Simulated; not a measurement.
# Ga4Sr3OSn4, revPBE: a self-consistent calculation at fixed positions

Program: an electronic-structure code (development build), plane waves with its own PAW datasets. The cell is a crystal's, with a point defect. It was generated, and needn't be a real material.

## Input

Lengths are in Å, energies in eV and positions fractional. Keys for the starting density, mixing and convergence are left out.

```yaml
crystal:
  lattice:
    - [4.476517, -0.006778, -0.001072]
    - [-2.244129, 3.903301, 0.005425]
    - [-0.004397, 0.023145, 18.292353]
  atoms:
    - { symbol: Ga, position: [0.316934, 0.649371, 0.164429] }
    - { symbol: Ga, position: [0.639698, 0.314739, 0.667977] }
    - { symbol: Ga, position: [0.3414, 0.659646, 0.342063] }
    - { symbol: Ga, position: [0.647581, 0.319853, 0.837175] }
    - { symbol: Sr, position: [0.002124, 0.00527, 0.995926] }
    - { symbol: O, position: [0.011295, 0.997027, 0.501979] }
    - { symbol: Sn, position: [0.347287, 0.674036, 0.616374] }
    - { symbol: Sn, position: [0.662698, 0.330593, 0.108854] }
    - { symbol: Sn, position: [0.323852, 0.66064, 0.884778] }
    - { symbol: Sn, position: [0.655167, 0.334558, 0.38275] }
    - { symbol: Sr, position: [0.02137, 0.993081, 0.25685] }
    - { symbol: Sr, position: [0.987965, 0.996409, 0.748482] }
kpoints:
  mp_grid: { grid: [5, 5, 1], shift: [0.5, 0.0, 0.0] }
magnetization:
  spin_polarized: false
scf:
  occupations: { method: methfessel_paxton, width: 0.0643 }
  lower_state_search: "off"
hamiltonian:
  pseudopotentials: { kind: paw }
  xc: revpbe
basis:
  ecutwfc: 420
```

## Result

- Free energy: -50484.0611 eV per cell, -4207.0051 eV per atom (its zero depends on the PAW datasets)
- Energy extrapolated to zero smearing: -50484.0602 eV per cell
- Valence electrons: 144
- k-points at the start of the run: 13
- Spin: not polarised

Electrons near each atom are the smooth valence density's integral over a sphere (radii in Å: Ga 1.40, Sr 1.40, O 0.95, Sn 1.40). The spheres may overlap, only waves up to 11 Å⁻¹ are summed, and the values aren't ionic charges.

| Atom | Electrons |
|---|---|
| Ga 1 | 12.00 |
| Ga 2 | 12.09 |
| Ga 3 | 12.10 |
| Ga 4 | 12.07 |
| Sr 5 | 8.04 |
| O 6 | 5.23 |
| Sn 7 | 12.11 |
| Sn 8 | 12.33 |
| Sn 9 | 12.37 |
| Sn 10 | 12.17 |
| Sr 11 | 8.16 |
| Sr 12 | 8.19 |

Long-wave Fourier components of the smooth valence density, as its integral over the cell times exp(-iG·r), in electrons:

| h k l | d, Å | Re | Im |
|---|---|---|---|
| 0 0 1 | 18.292 | 3.66 | 1.05 |
| 0 0 2 | 9.146 | -19.0 | 1.90 |
| 0 0 3 | 6.097 | 4.97 | -1.74 |
| 0 0 4 | 4.573 | -40.4 | -0.50 |
| 0 1 0 | 3.900 | -16.6 | -1.52 |
| 1 -1 0 | 3.888 | -14.7 | -1.37 |
| 1 0 0 | 3.877 | -20.2 | -3.00 |
| 0 1 1 | 3.816 | 7.59 | 1.05 |
| 0 1 -1 | 3.812 | -8.84 | -4.26 |
| 1 -1 -1 | 3.804 | -8.33 | 0.08 |
| 1 -1 1 | 3.801 | 5.93 | -0.77 |
| 1 0 1 | 3.794 | -6.29 | -1.68 |
| 1 0 -1 | 3.792 | 10.7 | 2.61 |
| 0 0 5 | 3.659 | -1.75 | 0.69 |

This state isn't known to be the ground state.
